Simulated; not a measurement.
# Sc2Au2Sb2, r2SCAN: a self-consistent calculation at fixed positions

Program: an electronic-structure code (development build), plane waves with its own PAW datasets. The cell is a known structure type with other elements put in, at an estimated volume. It was generated, and needn't be a real material.

## Input

Lengths are in Å, energies in eV and positions fractional. Keys for the starting density, mixing and convergence are left out.

```yaml
crystal:
  lattice:
    - [4.467638, 0.0, 0.0]
    - [-2.233819, 3.869089, 0.0]
    - [0.0, 0.0, 7.215893]
  atoms:
    - { symbol: Sc, position: [0.0, 0.0, 0.5] }
    - { symbol: Au, position: [0.6667, 0.3333, 0.2158] }
    - { symbol: Au, position: [0.6666, 0.3333, 0.7842] }
    - { symbol: Sc, position: [0.0, 0.0, 0.0] }
    - { symbol: Sb, position: [0.3333, 0.6667, 0.297] }
    - { symbol: Sb, position: [0.3334, 0.6667, 0.703] }
kpoints:
  mp_grid: { grid: [5, 5, 3], shift: [0.0, 0.0, 0.5] }
magnetization:
  spin_polarized: false
scf:
  occupations: { method: fermi_dirac }
  lower_state_search: "off"
hamiltonian:
  pseudopotentials: { kind: paw }
  xc: r2scan
basis:
  ecutwfc: 500
```

## Result

- Free energy: -43609.3442 eV per cell, -7268.2240 eV per atom (its zero depends on the PAW datasets)
- Energy extrapolated to zero smearing: -43609.2392 eV per cell
- Valence electrons: 90
- k-points at the start of the run: 24
- Spin: not polarised

Electrons near each atom are the smooth valence density's integral over a sphere (radii in Å: Sc 1.40, Au 1.40, Sb 1.40). The spheres may overlap, only waves up to 11 Å⁻¹ are summed, and the values aren't ionic charges.

| Atom | Electrons |
|---|---|
| Sc 1 | 9.54 |
| Au 2 | 18.07 |
| Au 3 | 18.07 |
| Sc 4 | 9.38 |
| Sb 5 | 13.40 |
| Sb 6 | 13.40 |

Long-wave Fourier components of the smooth valence density, as its integral over the cell times exp(-iG·r), in electrons:

| h k l | d, Å | Re | Im |
|---|---|---|---|
| 0 0 1 | 7.216 | -0.39 | 0.00 |
| 0 1 0 | 3.869 | -9.62 | -5.97 |
| 1 0 0 | 3.869 | -9.63 | 5.97 |
| 1 -1 0 | 3.869 | -9.63 | -5.97 |
| 0 0 2 | 3.608 | -26.9 | 0.00 |
| 0 1 1 | 3.410 | 0.03 | -9.76 |
| 0 1 -1 | 3.410 | 0.03 | -9.76 |
| 1 0 1 | 3.410 | 0.03 | 9.75 |
| 1 0 -1 | 3.410 | 0.03 | 9.77 |
| 1 -1 1 | 3.410 | 0.03 | -9.75 |
| 1 -1 -1 | 3.410 | 0.03 | -9.77 |
| 0 1 2 | 2.639 | 27.1 | 4.85 |
| 0 1 -2 | 2.639 | 27.1 | 4.85 |
| 1 0 2 | 2.639 | 27.1 | -4.85 |

This state isn't known to be the ground state.
